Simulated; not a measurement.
# Nb4Cu8Se16K4, PBE: a self-consistent calculation at fixed positions

Program: an electronic-structure code (development build), plane waves with its own PAW datasets. The cell is disordered. It was generated, and needn't be a real material.

## Input

Lengths are in Å, energies in eV and positions fractional. Keys for the starting density, mixing and convergence are left out.

```yaml
crystal:
  lattice:
    - [9.881501, -0.262929, 0.580282]
    - [-1.40357, 10.187551, -0.998969]
    - [-0.958533, -0.595252, 8.429641]
  atoms:
    - { symbol: Nb, position: [0.543835, 0.742628, 0.384678] }
    - { symbol: Nb, position: [0.337389, 0.444451, 0.711049] }
    - { symbol: Nb, position: [0.065451, 0.4366, 0.947942] }
    - { symbol: Nb, position: [0.192767, 0.128072, 0.648296] }
    - { symbol: Cu, position: [0.835411, 0.834847, 0.25339] }
    - { symbol: Cu, position: [0.329096, 0.262866, 0.384336] }
    - { symbol: Cu, position: [0.128746, 0.63761, 0.723685] }
    - { symbol: Cu, position: [0.273282, 0.69612, 0.072935] }
    - { symbol: Se, position: [0.674401, 0.142762, 0.331069] }
    - { symbol: Se, position: [0.891741, 0.149723, 0.777217] }
    - { symbol: Se, position: [0.856223, 0.598068, 0.057117] }
    - { symbol: Se, position: [0.589256, 0.308891, 0.579001] }
    - { symbol: K, position: [0.829225, 0.744614, 0.706619] }
    - { symbol: K, position: [0.629661, 0.428316, 0.246034] }
    - { symbol: K, position: [0.472074, 0.800106, 0.794398] }
    - { symbol: K, position: [0.128199, 0.133663, 0.05017] }
    - { symbol: Se, position: [0.040971, 0.353336, 0.594152] }
    - { symbol: Se, position: [0.916532, 0.316988, 0.205866] }
    - { symbol: Se, position: [0.926318, 0.52496, 0.445639] }
    - { symbol: Se, position: [0.75547, 0.992041, 0.979119] }
    - { symbol: Cu, position: [0.468077, 0.941211, 0.171681] }
    - { symbol: Cu, position: [0.96606, 0.116606, 0.381188] }
    - { symbol: Cu, position: [0.451119, 0.044635, 0.503114] }
    - { symbol: Cu, position: [0.260798, 0.586091, 0.434178] }
    - { symbol: Se, position: [0.043537, 0.813929, 0.020465] }
    - { symbol: Se, position: [0.752305, 0.980688, 0.525699] }
    - { symbol: Se, position: [0.065594, 0.70234, 0.285139] }
    - { symbol: Se, position: [0.599389, 0.546867, 0.912905] }
    - { symbol: Se, position: [0.213944, 0.949232, 0.294898] }
    - { symbol: Se, position: [0.220225, 0.842531, 0.560822] }
    - { symbol: Se, position: [0.764136, 0.362449, 0.847337] }
    - { symbol: Se, position: [0.311734, 0.429262, 0.155555] }
kpoints:
  mp_grid: { grid: [2, 2, 2], shift: [0.0, 0.5, 0.5] }
magnetization:
  spin_polarized: false
scf:
  occupations: { method: cold, width: 0.0521 }
  lower_state_search: "off"
hamiltonian:
  pseudopotentials: { kind: paw }
  xc: pbe
basis:
  ecutwfc: 420
```

## Result

- Free energy: -164851.5928 eV per cell, -5151.6123 eV per atom (its zero depends on the PAW datasets)
- Energy extrapolated to zero smearing: -164851.5927 eV per cell
- Valence electrons: 496
- k-points at the start of the run: 4
- Spin: not polarised

Electrons near each atom are the smooth valence density's integral over a sphere (radii in Å: Nb 1.40, Cu 1.40, Se 1.40, K 1.40). The spheres may overlap, only waves up to 11 Å⁻¹ are summed, and the values aren't ionic charges.

| Atom | Electrons |
|---|---|
| Nb 1 | 10.86 |
| Nb 2 | 10.83 |
| Nb 3 | 10.87 |
| Nb 4 | 10.88 |
| Cu 5 | 18.02 |
| Cu 6 | 18.06 |
| Cu 7 | 18.11 |
| Cu 8 | 18.05 |
| Se 9 | 14.73 |
| Se 10 | 14.77 |
| Se 11 | 14.87 |
| Se 12 | 14.75 |
| K 13 | 7.85 |
| K 14 | 7.89 |
| K 15 | 7.85 |
| K 16 | 7.88 |
| Se 17 | 14.80 |
| Se 18 | 14.79 |
| Se 19 | 14.85 |
| Se 20 | 14.74 |
| Cu 21 | 18.03 |
| Cu 22 | 18.06 |
| Cu 23 | 18.08 |
| Cu 24 | 18.10 |
| Se 25 | 14.86 |
| Se 26 | 14.82 |
| Se 27 | 14.86 |
| Se 28 | 14.86 |
| Se 29 | 14.82 |
| Se 30 | 14.88 |
| Se 31 | 14.80 |
| Se 32 | 14.81 |

Long-wave Fourier components of the smooth valence density, as its integral over the cell times exp(-iG·r), in electrons:

| h k l | d, Å | Re | Im |
|---|---|---|---|
| 0 1 0 | 10.054 | -5.40 | 10.2 |
| 1 0 0 | 9.731 | 47.1 | -18.4 |
| 0 0 1 | 8.383 | -42.8 | -55.1 |
| 1 -1 0 | 7.710 | -53.8 | 18.7 |
| 0 1 -1 | 7.017 | -53.6 | 72.5 |
| 1 0 -1 | 6.617 | 27.3 | 27.5 |
| 1 1 0 | 6.444 | 13.3 | 33.7 |
| 1 0 1 | 6.115 | 5.63 | 33.5 |
| 0 1 1 | 5.982 | -12.6 | 7.11 |
| 1 -1 1 | 5.853 | 3.19 | 0.44 |
| 1 1 -1 | 5.543 | 5.34 | -35.4 |
| 1 -1 -1 | 5.511 | 25.1 | 0.61 |
| 0 2 0 | 5.027 | 7.99 | -1.11 |
| 2 0 0 | 4.866 | -26.8 | 18.7 |

This state isn't known to be the ground state.
